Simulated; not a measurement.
# Te4Cu6K2Ca2Cl2F2, PBE: a self-consistent calculation at fixed positions

Program: an electronic-structure code (development build), plane waves with its own PAW datasets. The cell is a stack of two films. It was generated, and needn't be a real material.

## Input

Lengths are in Å, energies in eV and positions fractional. Keys for the starting density, mixing and convergence are left out.

```yaml
crystal:
  lattice:
    - [4.050071, -0.01426, -0.006571]
    - [-1.088182, 7.460066, -0.014293]
    - [-0.02136, -0.028333, 13.182744]
  atoms:
    - { symbol: Te, position: [0.905582, 0.524703, 0.073608] }
    - { symbol: Te, position: [0.925558, 0.634063, 0.412487] }
    - { symbol: Cu, position: [0.097891, 0.921793, 0.515702] }
    - { symbol: Cu, position: [0.946051, 0.68266, 0.666053] }
    - { symbol: Te, position: [0.18997, 0.055174, 0.025221] }
    - { symbol: Te, position: [0.632117, 0.120211, 0.452771] }
    - { symbol: K, position: [0.515095, 0.848572, 0.217682] }
    - { symbol: K, position: [0.260746, 0.334665, 0.278036] }
    - { symbol: Cu, position: [0.368286, 0.633404, 0.526681] }
    - { symbol: Cu, position: [0.554918, 0.969516, 0.642689] }
    - { symbol: Cu, position: [0.18871, 0.215382, 0.61235] }
    - { symbol: Cu, position: [0.825573, 0.389165, 0.57067] }
    - { symbol: Ca, position: [0.470529, 0.700107, 0.909361] }
    - { symbol: Ca, position: [0.991732, 0.324576, 0.800715] }
    - { symbol: Cl, position: [0.488141, 0.145529, 0.899774] }
    - { symbol: Cl, position: [0.994361, 0.853238, 0.783261] }
    - { symbol: F, position: [0.463795, 0.50946, 0.787059] }
    - { symbol: F, position: [0.978624, 0.501, 0.929361] }
kpoints:
  mp_grid: { grid: [5, 3, 2], shift: [0.0, 0.0, 0.0] }
magnetization:
  spin_polarized: false
scf:
  occupations: { method: fermi_dirac }
  lower_state_search: "off"
hamiltonian:
  pseudopotentials: { kind: paw }
  xc: pbe
basis:
  ecutwfc: 420
```

## Result

- Free energy: -78160.0245 eV per cell, -4342.2236 eV per atom (its zero depends on the PAW datasets)
- Energy extrapolated to zero smearing: -78159.9053 eV per cell
- Valence electrons: 244
- k-points at the start of the run: 16
- Spin: not polarised

Electrons near each atom are the smooth valence density's integral over a sphere (radii in Å: Te 1.40, Cu 1.40, K 1.40, Ca 1.40, Cl 1.28, F 0.96). The spheres may overlap, only waves up to 11 Å⁻¹ are summed, and the values aren't ionic charges.

| Atom | Electrons |
|---|---|
| Te 1 | 14.28 |
| Te 2 | 14.27 |
| Cu 3 | 18.66 |
| Cu 4 | 18.74 |
| Te 5 | 14.39 |
| Te 6 | 14.21 |
| K 7 | 7.83 |
| K 8 | 7.85 |
| Cu 9 | 18.56 |
| Cu 10 | 18.27 |
| Cu 11 | 18.56 |
| Cu 12 | 18.62 |
| Ca 13 | 8.51 |
| Ca 14 | 8.58 |
| Cl 15 | 6.52 |
| Cl 16 | 6.44 |
| F 17 | 6.72 |
| F 18 | 6.82 |

Long-wave Fourier components of the smooth valence density, as its integral over the cell times exp(-iG·r), in electrons:

| h k l | d, Å | Re | Im |
|---|---|---|---|
| 0 0 1 | 13.183 | -62.2 | 51.5 |
| 0 1 0 | 7.456 | -7.71 | 11.5 |
| 0 0 2 | 6.591 | 52.8 | -40.5 |
| 0 1 -1 | 6.502 | -8.07 | -6.91 |
| 0 1 1 | 6.478 | -8.97 | -6.08 |
| 0 1 -2 | 4.949 | 7.22 | 8.63 |
| 0 1 2 | 4.928 | 2.90 | -9.66 |
| 0 0 3 | 4.394 | -2.10 | 26.9 |
| 1 0 0 | 4.006 | 25.7 | -8.96 |
| 1 0 -1 | 3.837 | -3.77 | -11.1 |
| 1 0 1 | 3.829 | -4.04 | 4.34 |
| 0 1 -3 | 3.793 | -4.38 | -9.40 |
| 0 1 3 | 3.779 | 22.4 | -3.11 |
| 1 -1 0 | 3.768 | -23.0 | -21.7 |

This state isn't known to be the ground state.
